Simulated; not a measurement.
# Nb2B2P8, r2SCAN: a self-consistent calculation at fixed positions

Program: an electronic-structure code (development build), plane waves with its own PAW datasets. The cell is a crystal's, with a point defect. It was generated, and needn't be a real material.

## Input

Lengths are in Å, energies in eV and positions fractional. Keys for the starting density, mixing and convergence are left out.

```yaml
crystal:
  lattice:
    - [-3.659761, 3.643681, 3.295191]
    - [3.650857, -3.685893, 3.332988]
    - [3.665681, 3.691812, -3.343092]
  atoms:
    - { symbol: Nb, position: [0.870196, 0.117387, 0.749594] }
    - { symbol: Nb, position: [0.121515, 0.875897, 0.251412] }
    - { symbol: B, position: [0.62299, 0.37617, 0.258034] }
    - { symbol: P, position: [0.37872, 0.623989, 0.749314] }
    - { symbol: P, position: [0.274011, 0.204758, 0.07557] }
    - { symbol: P, position: [0.198584, 0.622309, 0.925523] }
    - { symbol: P, position: [0.629203, 0.200417, 0.429223] }
    - { symbol: P, position: [0.197459, 0.274986, 0.56705] }
    - { symbol: B, position: [0.725677, 0.806037, 0.928128] }
    - { symbol: P, position: [0.807119, 0.731898, 0.428324] }
    - { symbol: P, position: [0.367632, 0.789911, 0.563499] }
    - { symbol: P, position: [0.792089, 0.368139, 0.071127] }
kpoints:
  mp_grid: { grid: [4, 4, 4], shift: [0.5, 0.5, 0.0] }
magnetization:
  spin_polarized: false
scf:
  occupations: { method: fermi_dirac }
  lower_state_search: "off"
hamiltonian:
  pseudopotentials: { kind: paw }
  xc: r2scan
basis:
  ecutwfc: 500
```

## Result

- Free energy: -15501.2563 eV per cell, -1291.7714 eV per atom (its zero depends on the PAW datasets)
- Energy extrapolated to zero smearing: -15501.1582 eV per cell
- Valence electrons: 72
- k-points at the start of the run: 32
- Spin: not polarised

Electrons near each atom are the smooth valence density's integral over a sphere (radii in Å: Nb 1.40, B 1.15, P 1.39). The spheres may overlap, only waves up to 11 Å⁻¹ are summed, and the values aren't ionic charges.

| Atom | Electrons |
|---|---|
| Nb 1 | 11.85 |
| Nb 2 | 11.83 |
| B 3 | 4.30 |
| P 4 | 7.42 |
| P 5 | 4.98 |
| P 6 | 5.36 |
| P 7 | 4.99 |
| P 8 | 5.46 |
| B 9 | 2.89 |
| P 10 | 5.03 |
| P 11 | 5.39 |
| P 12 | 4.93 |

Long-wave Fourier components of the smooth valence density, as its integral over the cell times exp(-iG·r), in electrons:

| h k l | d, Å | Re | Im |
|---|---|---|---|
| 0 0 1 | 5.184 | -1.57 | 0.48 |
| 1 -1 0 | 5.176 | -0.47 | 1.05 |
| 0 1 -1 | 4.949 | -8.98 | -0.28 |
| 1 0 -1 | 4.919 | 8.25 | 0.22 |
| 0 1 0 | 4.905 | 8.34 | -0.07 |
| 1 0 0 | 4.886 | 8.71 | -1.65 |
| 1 -1 1 | 3.667 | -25.2 | -0.65 |
| 1 -1 -1 | 3.658 | 24.1 | 0.22 |
| 1 1 -1 | 3.314 | 0.73 | -0.86 |
| 0 1 -2 | 2.955 | -3.56 | -0.62 |
| 1 -2 1 | 2.949 | -3.58 | 0.65 |
| 1 0 -2 | 2.946 | -3.36 | -0.40 |
| 1 -2 0 | 2.938 | -2.70 | 0.11 |
| 2 -1 -1 | 2.930 | 3.05 | -0.15 |

This state isn't known to be the ground state.
